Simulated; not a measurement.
# In2Si2O7, a composed functional: a self-consistent calculation at fixed positions

Program: an electronic-structure code (development build), plane waves with its own PAW datasets. The cell is a known structure type with other elements put in, then strained and with its atoms displaced. It was generated, and needn't be a real material.

## Input

Lengths are in Å, energies in eV and positions fractional. Keys for the starting density, mixing and convergence are left out.

```yaml
crystal:
  lattice:
    - [3.212728, 4.251158, -0.061995]
    - [3.348337, -4.353904, 0.073552]
    - [1.04234, 0.05773, -4.605515]
  atoms:
    - { symbol: In, position: [0.32203, 0.695163, 0.964632] }
    - { symbol: In, position: [0.699716, 0.335344, 0.025678] }
    - { symbol: Si, position: [0.230303, 0.249951, 0.618924] }
    - { symbol: Si, position: [0.777023, 0.779492, 0.384345] }
    - { symbol: O, position: [0.995832, 0.986347, 0.501143] }
    - { symbol: O, position: [0.38588, 0.375114, 0.277673] }
    - { symbol: O, position: [0.581341, 0.596262, 0.71551] }
    - { symbol: O, position: [0.407654, 0.064063, 0.811563] }
    - { symbol: O, position: [0.928421, 0.580325, 0.229058] }
    - { symbol: O, position: [0.571066, 0.944238, 0.221352] }
    - { symbol: O, position: [0.068132, 0.391708, 0.791214] }
kpoints:
  mp_grid: { grid: [4, 4, 4], shift: [0.5, 0.0, 0.5] }
magnetization:
  spin_polarized: false
scf:
  occupations: { method: fermi_dirac, width: 0.0364 }
  lower_state_search: "off"
hamiltonian:
  pseudopotentials: { kind: paw }
  xc:
    exchange: { pbe: { weight: 1.0, kappa: 0.728, mu: 0.1413 } }
    correlation: { pbe: { weight: 1.0, beta: 0.0883 } }
basis:
  ecutwfc: 420
```

## Result

- Free energy: -16211.4977 eV per cell, -1473.7725 eV per atom (its zero depends on the PAW datasets)
- Energy extrapolated to zero smearing: -16211.4977 eV per cell
- Valence electrons: 76
- k-points at the start of the run: 32
- Spin: not polarised

Electrons near each atom are the smooth valence density's integral over a sphere (radii in Å: In 1.40, Si 1.40, O 0.95). The spheres may overlap, only waves up to 11 Å⁻¹ are summed, and the values aren't ionic charges.

| Atom | Electrons |
|---|---|
| In 1 | 11.98 |
| In 2 | 11.99 |
| Si 3 | 6.23 |
| Si 4 | 5.95 |
| O 5 | 5.85 |
| O 6 | 5.85 |
| O 7 | 5.84 |
| O 8 | 5.74 |
| O 9 | 5.83 |
| O 10 | 5.70 |
| O 11 | 5.96 |

Long-wave Fourier components of the smooth valence density, as its integral over the cell times exp(-iG·r), in electrons:

| h k l | d, Å | Re | Im |
|---|---|---|---|
| 0 1 0 | 5.228 | -10.0 | -0.58 |
| 1 0 0 | 5.043 | -10.1 | -0.84 |
| 0 0 1 | 4.606 | 13.8 | 0.14 |
| 1 -1 0 | 4.299 | -5.36 | -0.48 |
| 1 0 1 | 3.781 | -2.64 | -0.96 |
| 0 1 1 | 3.768 | -8.46 | -1.17 |
| 0 1 -1 | 3.210 | -10.3 | -0.42 |
| 1 1 0 | 3.199 | 1.97 | -2.60 |
| 1 -1 1 | 3.194 | -24.9 | 0.52 |
| 1 0 -1 | 3.116 | -16.6 | -0.09 |
| 1 -1 -1 | 3.094 | -16.5 | -1.54 |
| 1 1 1 | 2.949 | 17.3 | -0.92 |
| 1 -2 0 | 2.653 | 8.09 | 1.19 |
| 0 2 0 | 2.614 | 5.11 | 3.07 |

This state isn't known to be the ground state.
